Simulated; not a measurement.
# Rh4Ge4, r2SCAN: a self-consistent calculation at fixed positions

Program: an electronic-structure code (development build), plane waves with its own PAW datasets. The cell is a known structure type with other elements put in, at an estimated volume. It was generated, and needn't be a real material.

## Input

Lengths are in Å, energies in eV and positions fractional. Keys for the starting density, mixing and convergence are left out.

```yaml
crystal:
  lattice:
    - [6.23803124, 0.0, 0.0]
    - [0.0, 5.57261402, 0.0]
    - [0.0, 0.0, 3.46612477]
  atoms:
    - { symbol: Rh, position: [0.192, 0.01, 0.25] }
    - { symbol: Rh, position: [0.808, 0.99, 0.75] }
    - { symbol: Rh, position: [0.692, 0.49, 0.75] }
    - { symbol: Rh, position: [0.308, 0.51, 0.25] }
    - { symbol: Ge, position: [0.59, 0.185, 0.25] }
    - { symbol: Ge, position: [0.41, 0.815, 0.75] }
    - { symbol: Ge, position: [0.09, 0.315, 0.75] }
    - { symbol: Ge, position: [0.91, 0.685, 0.25] }
kpoints:
  mp_grid: { grid: [3, 3, 5], shift: [0.0, 0.5, 0.0] }
magnetization:
  spin_polarized: false
scf:
  occupations: { method: fermi_dirac }
  lower_state_search: "off"
hamiltonian:
  pseudopotentials: { kind: paw }
  xc: r2scan
basis:
  ecutwfc: 500
```

## Result

- Free energy: -42876.8392 eV per cell, -5359.6049 eV per atom (its zero depends on the PAW datasets)
- Energy extrapolated to zero smearing: -42876.7539 eV per cell
- Valence electrons: 124
- k-points at the start of the run: 12
- Spin: not polarised

Electrons near each atom are the smooth valence density's integral over a sphere (radii in Å: Rh 1.40, Ge 1.40). The spheres may overlap, only waves up to 11 Å⁻¹ are summed, and the values aren't ionic charges.

| Atom | Electrons |
|---|---|
| Rh 1 | 16.58 |
| Rh 2 | 16.58 |
| Rh 3 | 16.58 |
| Rh 4 | 16.58 |
| Ge 5 | 13.31 |
| Ge 6 | 13.31 |
| Ge 7 | 13.31 |
| Ge 8 | 13.31 |

Long-wave Fourier components of the smooth valence density, as its integral over the cell times exp(-iG·r), in electrons:

| h k l | d, Å | Re | Im |
|---|---|---|---|
| 1 1 0 | 4.156 | 3.73 | 0.00 |
| 1 -1 0 | 4.156 | 3.73 | 0.00 |
| 2 0 0 | 3.119 | -16.4 | 0.00 |
| 1 0 1 | 3.030 | -19.7 | 0.00 |
| 1 0 -1 | 3.030 | 19.7 | 0.00 |
| 0 2 0 | 2.786 | 14.6 | 0.00 |
| 2 1 0 | 2.722 | -31.8 | 0.00 |
| 2 -1 0 | 2.722 | 31.8 | 0.00 |
| 1 1 1 | 2.662 | 26.9 | 0.00 |
| 1 1 -1 | 2.662 | -26.9 | 0.00 |
| 1 -1 1 | 2.662 | -26.9 | 0.00 |
| 1 -1 -1 | 2.662 | 26.9 | 0.00 |
| 1 2 0 | 2.544 | 9.36 | 0.00 |
| 1 -2 0 | 2.544 | -9.36 | 0.00 |

This state isn't known to be the ground state.
